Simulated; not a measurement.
# F6PdCs2, PBE: a self-consistent calculation at fixed positions

Program: an electronic-structure code (development build), plane waves with its own PAW datasets. The cell matches entry 1541580 of the Crystallography Open Database, at 1.038 times its volume per atom.

## Input

Lengths are in Å, energies in eV and positions fractional. Keys for the starting density, mixing and convergence are left out.

```yaml
crystal:
  lattice:
    - [0.0, 4.555727, 4.555727]
    - [4.555727, 0.0, 4.555727]
    - [4.555727, 4.555727, 0.0]
  atoms:
    - { symbol: F, position: [0.79, 0.21, 0.21] }
    - { symbol: F, position: [0.21, 0.79, 0.21] }
    - { symbol: F, position: [0.21, 0.79, 0.79] }
    - { symbol: F, position: [0.79, 0.21, 0.79] }
    - { symbol: F, position: [0.21, 0.21, 0.79] }
    - { symbol: F, position: [0.79, 0.79, 0.21] }
    - { symbol: Pd, position: [0.0, 0.0, 0.0] }
    - { symbol: Cs, position: [0.25, 0.25, 0.25] }
    - { symbol: Cs, position: [0.75, 0.75, 0.75] }
kpoints:
  mp_grid: { grid: [4, 4, 4], shift: [0.0, 0.0, 0.0] }
magnetization:
  spin_polarized: false
scf:
  occupations: { method: fermi_dirac }
  lower_state_search: "off"
hamiltonian:
  pseudopotentials: { kind: paw }
  xc: pbe
basis:
  ecutwfc: 420
```

## Result

- Free energy: -23167.2369 eV per cell, -2574.1374 eV per atom (its zero depends on the PAW datasets)
- Energy extrapolated to zero smearing: -23167.2369 eV per cell
- Valence electrons: 78
- k-points at the start of the run: 8
- Spin: not polarised

Electrons near each atom are the smooth valence density's integral over a sphere (radii in Å: F 0.96, Pd 1.40, Cs 1.40). The spheres may overlap, only waves up to 11 Å⁻¹ are summed, and the values aren't ionic charges.

| Atom | Electrons |
|---|---|
| F 1 | 6.68 |
| F 2 | 6.68 |
| F 3 | 6.68 |
| F 4 | 6.68 |
| F 5 | 6.68 |
| F 6 | 6.68 |
| Pd 7 | 18.21 |
| Cs 8 | 6.69 |
| Cs 9 | 6.69 |

Long-wave Fourier components of the smooth valence density, as its integral over the cell times exp(-iG·r), in electrons:

| h k l | d, Å | Re | Im |
|---|---|---|---|
| 0 0 1 | 5.261 | 24.8 | 0.00 |
| 0 1 0 | 5.261 | 24.8 | 0.00 |
| 1 0 0 | 5.261 | 24.8 | 0.00 |
| 1 1 1 | 5.261 | 24.8 | 0.00 |
| 0 1 1 | 4.556 | 17.9 | 0.00 |
| 1 0 1 | 4.556 | 17.9 | 0.00 |
| 1 1 0 | 4.556 | 17.9 | 0.00 |
| 0 1 -1 | 3.221 | 10.2 | 0.00 |
| 1 0 -1 | 3.221 | 10.2 | 0.00 |
| 1 1 2 | 3.221 | 10.2 | 0.00 |
| 1 -1 0 | 3.221 | 10.2 | 0.00 |
| 1 2 1 | 3.221 | 10.2 | 0.00 |
| 2 1 1 | 3.221 | 10.2 | 0.00 |
| 0 1 2 | 2.747 | 8.57 | 0.00 |

This state isn't known to be the ground state.
